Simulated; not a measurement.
# Sc2O4Cu2, PBE +U: a self-consistent calculation at fixed positions

Program: an electronic-structure code (development build), plane waves with its own PAW datasets. The cell matches entry 1539824 of the Crystallography Open Database, at 0.971 times its volume per atom.

## Input

Lengths are in Å, energies in eV and positions fractional. Keys for the starting density, mixing and convergence are left out.

```yaml
crystal:
  lattice:
    - [0.0, 1.83827131, 11.28104025]
    - [3.18399609, 0.0, 0.0]
    - [0.0, -1.83828121, 5.64052013]
  atoms:
    - { symbol: Sc, position: [0.0, 0.5, 0.5] }
    - { symbol: Sc, position: [0.5, 0.0, 0.5] }
    - { symbol: O, position: [0.1052, 0.0, 0.1052] }
    - { symbol: O, position: [0.6052, 0.5, 0.1052] }
    - { symbol: O, position: [0.3948, 0.5, 0.8948] }
    - { symbol: O, position: [0.8948, 0.0, 0.8948] }
    - { symbol: Cu, position: [0.0, 0.0, 0.0], spin: 1, spin_axis: [0.0, -0.30987, 0.95078] }
    - { symbol: Cu, position: [0.5, 0.5, 0.0], spin: 1, spin_axis: [0.0, -0.30987, 0.95078] }
kpoints:
  mp_grid: { grid: [4, 6, 7], shift: [0.0, 0.0, 0.5] }
magnetization:
  noncollinear: true
  spin_orbit: false
scf:
  occupations: { method: gaussian, width: 0.0522 }
hamiltonian:
  pseudopotentials: { kind: paw }
  xc: pbe
  hubbard:
    projectors: all-electron-ortho-atomic
    sites: [{ species: Cu, l: d, u_eff: 4.86 }]
basis:
  ecutwfc: 420
```

## Result

- Free energy: -19799.2221 eV per cell, -2474.9028 eV per atom (its zero depends on the PAW datasets)
- Energy extrapolated to zero smearing: -19799.2221 eV per cell
- Valence electrons: 84
- k-points at the start of the run: 60
- Spin: spinor wavefunctions, with every site's spin moment under 0.01 μB

Electrons near each atom are the smooth valence density's integral over a sphere (radii in Å: Sc 1.40, O 0.95, Cu 1.40). The spheres may overlap, only waves up to 11 Å⁻¹ are summed, and the values aren't ionic charges.

| Atom | Electrons |
|---|---|
| Sc 1 | 10.05 |
| Sc 2 | 10.05 |
| O 3 | 5.80 |
| O 4 | 5.80 |
| O 5 | 5.80 |
| O 6 | 5.80 |
| Cu 7 | 19.29 |
| Cu 8 | 19.29 |

Eigenvalues of the Hubbard occupation matrices (spin and orbital together):

- Cu 7 3d: 0.88 0.88 0.99 0.99 0.99 0.99 1.00 1.00 1.00 1.00
- Cu 8 3d: 0.88 0.88 0.99 0.99 0.99 0.99 1.00 1.00 1.00 1.00

Long-wave Fourier components of the smooth valence density, as its integral over the cell times exp(-iG·r), in electrons:

| h k l | d, Å | Re | Im |
|---|---|---|---|
| 2 0 1 | 5.641 | 7.87 | 0.00 |
| 4 0 2 | 2.820 | 28.7 | 0.00 |
| 1 1 0 | 2.721 | 29.5 | 0.00 |
| 1 -1 0 | 2.721 | 29.5 | 0.00 |
| 0 0 1 | 2.721 | 29.5 | 0.00 |
| 1 1 1 | 2.622 | 42.4 | 0.00 |
| 1 -1 1 | 2.622 | 42.4 | 0.00 |
| 2 0 0 | 2.622 | 42.4 | 0.00 |
| 3 1 1 | 2.310 | 22.3 | 0.00 |
| 3 -1 1 | 2.310 | 22.3 | 0.00 |
| 2 0 2 | 2.310 | 22.3 | 0.00 |
| 3 1 2 | 2.138 | 1.94 | 0.00 |
| 3 -1 2 | 2.138 | 1.94 | 0.00 |
| 4 0 1 | 2.138 | 1.94 | 0.00 |

This state isn't known to be the ground state.
